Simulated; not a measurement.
# SnAsLi, a composed functional: a self-consistent calculation at fixed positions

Program: an electronic-structure code (development build), plane waves with its own PAW datasets. The cell is a known structure type with other elements put in, at an estimated volume, with no exact symmetry. It was generated, and needn't be a real material.

## Input

Lengths are in Å, energies in eV and positions fractional. Keys for the starting density, mixing and convergence are left out.

```yaml
crystal:
  lattice:
    - [0.00673737, 3.17674521, 3.23014945]
    - [3.20533434, 0.01242127, 3.22446556]
    - [3.20560457, 3.17133256, 0.01215104]
  atoms:
    - { symbol: Sn, position: [0.935418, 0.957896, 0.078744] }
    - { symbol: As, position: [0.784383, 0.764271, 0.736706] }
    - { symbol: Li, position: [0.423871, 0.432699, 0.619242] }
kpoints:
  mp_grid: { grid: [5, 5, 5], shift: [0.0, 0.0, 0.0] }
magnetization:
  spin_polarized: false
scf:
  occupations: { method: tetrahedron }
  lower_state_search: "off"
hamiltonian:
  pseudopotentials: { kind: paw }
  xc: { exchange: { rpbe: 0.75, rpw86: 0.25 }, correlation: pbe }
basis:
  ecutwfc: 420
```

## Result

- Free energy: -11116.8582 eV per cell, -3705.6194 eV per atom (its zero depends on the PAW datasets)
- Valence electrons: 32
- k-points at the start of the run: 63
- Spin: not polarised

Electrons near each atom are the smooth valence density's integral over a sphere (radii in Å: Sn 1.40, As 1.40, Li 1.40). The spheres may overlap, only waves up to 11 Å⁻¹ are summed, and the values aren't ionic charges.

| Atom | Electrons |
|---|---|
| Sn 1 | 12.34 |
| As 2 | 14.24 |
| Li 3 | 2.79 |

Long-wave Fourier components of the smooth valence density, as its integral over the cell times exp(-iG·r), in electrons:

| h k l | d, Å | Re | Im |
|---|---|---|---|
| 1 1 1 | 3.703 | 4.83 | -9.79 |
| 1 0 0 | 3.693 | 9.39 | 13.9 |
| 0 0 1 | 3.685 | 5.90 | 8.27 |
| 0 1 0 | 3.684 | 8.34 | 12.9 |
| 1 1 0 | 3.221 | -2.11 | 10.0 |
| 0 1 1 | 3.202 | -0.37 | -2.50 |
| 1 0 1 | 3.168 | -0.07 | 0.12 |
| 1 2 1 | 2.273 | 14.6 | 1.00 |
| 1 0 -1 | 2.269 | 12.0 | 3.91 |
| 2 1 1 | 2.265 | 13.7 | 0.88 |
| 1 1 2 | 2.255 | 15.0 | -3.91 |
| 0 1 -1 | 2.252 | 12.9 | 4.25 |
| 1 -1 0 | 2.249 | 15.4 | -0.06 |
| 2 2 1 | 1.943 | 6.16 | 8.42 |

This state isn't known to be the ground state.
